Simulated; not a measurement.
# Ce2S2, LDA: a self-consistent calculation at fixed positions

Program: an electronic-structure code (development build), plane waves with its own PAW datasets. The cell is a known structure type with other elements put in, at an estimated volume. It was generated, and needn't be a real material.

## Input

Lengths are in Å, energies in eV and positions fractional. Keys for the starting density, mixing and convergence are left out.

```yaml
crystal:
  lattice:
    - [2.875646, 2.875646, 5.751292]
    - [-2.875646, 2.875646, 0.0]
    - [2.875646, 2.875646, 0.0]
  atoms:
    - { symbol: Ce, position: [0.0, 0.0, 0.0], spin: 1.0 }
    - { symbol: Ce, position: [0.5, 0.5, 0.0], spin: 1.0 }
    - { symbol: S, position: [0.0, 0.5, 0.5] }
    - { symbol: S, position: [0.5, 0.0, 0.5] }
kpoints:
  mp_grid: { grid: [3, 5, 5], shift: [0.0, 0.0, 0.0] }
magnetization:
  spin_polarized: true
scf:
  occupations: { method: tetrahedron }
hamiltonian:
  pseudopotentials: { kind: paw }
  xc: lda
basis:
  ecutwfc: 420
```

## Result

- Free energy: -14542.5136 eV per cell, -3635.6284 eV per atom (its zero depends on the PAW datasets)
- Valence electrons: 36
- k-points at the start of the run: 38 (the crystal's symmetry wasn't imposed)
- Spin: collinear
- Total spin moment of the cell: about 0.0 μB

Electrons near each atom are the smooth valence density's integral over a sphere (radii in Å: Ce 1.40, S 1.32). The spheres may overlap, only waves up to 11 Å⁻¹ are summed, and the values aren't ionic charges. The spin moments are the program's own, from other spheres that don't overlap.

| Atom | Electrons | Spin moment, μB |
|---|---|---|
| Ce 1 | 9.37 | -0.53 |
| Ce 2 | 9.37 | 0.53 |
| S 3 | 5.43 | 0.00 |
| S 4 | 5.43 | 0.00 |

Long-wave Fourier components of the smooth valence density, as its integral over the cell times exp(-iG·r), in electrons:

| h k l | d, Å | Re | Im |
|---|---|---|---|
| 0 0 1 | 3.321 | 4.55 | 0.00 |
| 1 1 0 | 3.321 | 4.55 | 0.00 |
| 1 -1 0 | 3.321 | 4.55 | 0.00 |
| 2 0 1 | 3.321 | 4.55 | 0.00 |
| 1 1 1 | 2.876 | 13.4 | 0.00 |
| 1 -1 1 | 2.876 | 13.4 | 0.00 |
| 2 0 0 | 2.876 | 13.4 | 0.00 |
| 0 2 0 | 2.033 | 5.08 | 0.00 |
| 1 1 -1 | 2.033 | 5.08 | 0.00 |
| 1 -1 -1 | 2.033 | 5.08 | 0.00 |
| 2 0 2 | 2.033 | 5.08 | 0.00 |
| 3 1 1 | 2.033 | 5.08 | 0.00 |
| 3 -1 1 | 2.033 | 5.08 | 0.00 |
| 0 2 1 | 1.734 | 0.70 | 0.00 |

This state isn't known to be the ground state. An open f shell has many self-consistent states, and a run often ends in a higher one.
